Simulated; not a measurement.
# CBr4, Hartree-Fock: a self-consistent calculation at fixed positions

Program: an electronic-structure code (development build), plane waves with its own PAW datasets. The system is an isolated atom, molecule or cluster in a periodic box.

## Input

Lengths are in Å, energies in eV and positions fractional. Keys for the starting density, mixing and convergence are left out.

```yaml
crystal:
  lattice:
    - [12.925788, 0.0, 0.0]
    - [0.0, 12.983803, 0.0]
    - [0.0, 0.0, 13.003116]
  atoms:
    - { symbol: C, position: [0.495433925, 0.52473622, 0.521170807] }
    - { symbol: Br, position: [0.616498484, 0.618212085, 0.556628267] }
    - { symbol: Br, position: [0.451723606, 0.555119899, 0.381220884] }
    - { symbol: Br, position: [0.542229208, 0.381787915, 0.528963456] }
    - { symbol: Br, position: [0.383501516, 0.549237769, 0.618779116] }
kpoints:
  mp_grid: { grid: [1, 1, 1], shift: [0, 0, 0] }
magnetization:
  spin_polarized: false
scf:
  occupations: { method: gaussian, width: 0.0554 }
hamiltonian:
  pseudopotentials: { kind: paw }
  xc: hf
basis:
  ecutwfc: 420
```

## Result

- Free energy: -11219.4605 eV per cell, -2243.8921 eV per atom (its zero depends on the PAW datasets)
- Valence electrons: 32
- k-points at the start of the run: 1
- Spin: not polarised

Electrons near each atom are the smooth valence density's integral over a sphere (radii in Å: C 1.06, Br 1.40). The spheres may overlap, only waves up to 11 Å⁻¹ are summed, and the values aren't ionic charges.

| Atom | Electrons |
|---|---|
| C 1 | 3.73 |
| Br 2 | 6.09 |
| Br 3 | 6.17 |
| Br 4 | 6.16 |
| Br 5 | 6.16 |

Long-wave Fourier components of the smooth valence density, as its integral over the cell times exp(-iG·r), in electrons:

| h k l | d, Å | Re | Im |
|---|---|---|---|
| 0 0 1 | 13.003 | -26.4 | 4.02 |
| 0 1 0 | 12.984 | -26.2 | 4.87 |
| 1 0 0 | 12.926 | -26.5 | -0.33 |
| 0 1 1 | 9.188 | 20.8 | -6.40 |
| 0 1 -1 | 9.188 | 22.1 | -0.38 |
| 1 0 1 | 9.167 | 21.8 | -3.32 |
| 1 0 -1 | 9.167 | 22.1 | 1.40 |
| 1 1 0 | 9.160 | 22.0 | -1.63 |
| 1 -1 0 | 9.160 | 21.6 | 4.64 |
| 1 1 1 | 7.489 | -17.9 | 3.09 |
| 1 1 -1 | 7.489 | -17.6 | 0.46 |
| 1 -1 1 | 7.489 | -18.3 | -0.24 |
| 1 -1 -1 | 7.489 | -17.8 | -4.20 |
| 0 0 2 | 6.502 | 13.9 | -6.59 |

This state isn't known to be the ground state.
